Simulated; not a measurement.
# Bi2Rh6, PBE: a self-consistent calculation at fixed positions

Program: an electronic-structure code (development build), plane waves with its own PAW datasets. The cell is a known structure type with other elements put in, then strained and with its atoms displaced. It was generated, and needn't be a real material.

## Input

Lengths are in Å, energies in eV and positions fractional. Keys for the starting density, mixing and convergence are left out.

```yaml
crystal:
  lattice:
    - [2.404445, 4.16614, 0.000396]
    - [-2.405502, 4.16675, 0.000312]
    - [0.000149, 0.000728, 8.565737]
  atoms:
    - { symbol: Bi, position: [0.321351, 0.344094, 0.25053] }
    - { symbol: Bi, position: [0.641796, 0.671493, 0.742242] }
    - { symbol: Rh, position: [0.013878, 0.980295, 0.255958] }
    - { symbol: Rh, position: [0.002472, 0.98191, 0.752919] }
    - { symbol: Rh, position: [0.340305, 0.317837, 0.603104] }
    - { symbol: Rh, position: [0.658351, 0.699559, 0.096115] }
    - { symbol: Rh, position: [0.342584, 0.341218, 0.907896] }
    - { symbol: Rh, position: [0.671228, 0.665666, 0.404591] }
kpoints:
  mp_grid: { grid: [4, 4, 2], shift: [0.0, 0.0, 0.5] }
magnetization:
  spin_polarized: false
scf:
  occupations: { method: fermi_dirac }
  lower_state_search: "off"
hamiltonian:
  pseudopotentials: { kind: paw }
  xc: pbe
basis:
  ecutwfc: 420
```

## Result

- Free energy: -63205.6953 eV per cell, -7900.7119 eV per atom (its zero depends on the PAW datasets)
- Energy extrapolated to zero smearing: -63205.4839 eV per cell
- Valence electrons: 132
- k-points at the start of the run: 16
- Spin: not polarised

Electrons near each atom are the smooth valence density's integral over a sphere (radii in Å: Bi 1.40, Rh 1.40). The spheres may overlap, only waves up to 11 Å⁻¹ are summed, and the values aren't ionic charges.

| Atom | Electrons |
|---|---|
| Bi 1 | 12.85 |
| Bi 2 | 12.86 |
| Rh 3 | 16.00 |
| Rh 4 | 16.00 |
| Rh 5 | 15.94 |
| Rh 6 | 15.91 |
| Rh 7 | 15.93 |
| Rh 8 | 15.93 |

Long-wave Fourier components of the smooth valence density, as its integral over the cell times exp(-iG·r), in electrons:

| h k l | d, Å | Re | Im |
|---|---|---|---|
| 0 0 1 | 8.566 | -0.42 | 0.28 |
| 0 0 2 | 4.283 | -29.1 | -0.14 |
| 1 1 0 | 4.166 | -10.5 | 2.75 |
| 0 1 0 | 4.166 | -7.75 | 4.51 |
| 1 0 0 | 4.165 | -12.4 | -2.13 |
| 1 1 1 | 3.747 | -7.66 | 4.79 |
| 0 1 1 | 3.747 | 9.59 | 0.51 |
| 0 1 -1 | 3.747 | -8.66 | 0.94 |
| 1 1 -1 | 3.747 | 7.82 | 0.10 |
| 1 0 1 | 3.746 | 6.17 | -3.51 |
| 1 0 -1 | 3.746 | -8.21 | 1.32 |
| 1 1 2 | 2.987 | -22.2 | 3.28 |
| 0 1 2 | 2.986 | -19.3 | -3.70 |
| 0 1 -2 | 2.986 | -19.9 | -0.73 |

This state isn't known to be the ground state.
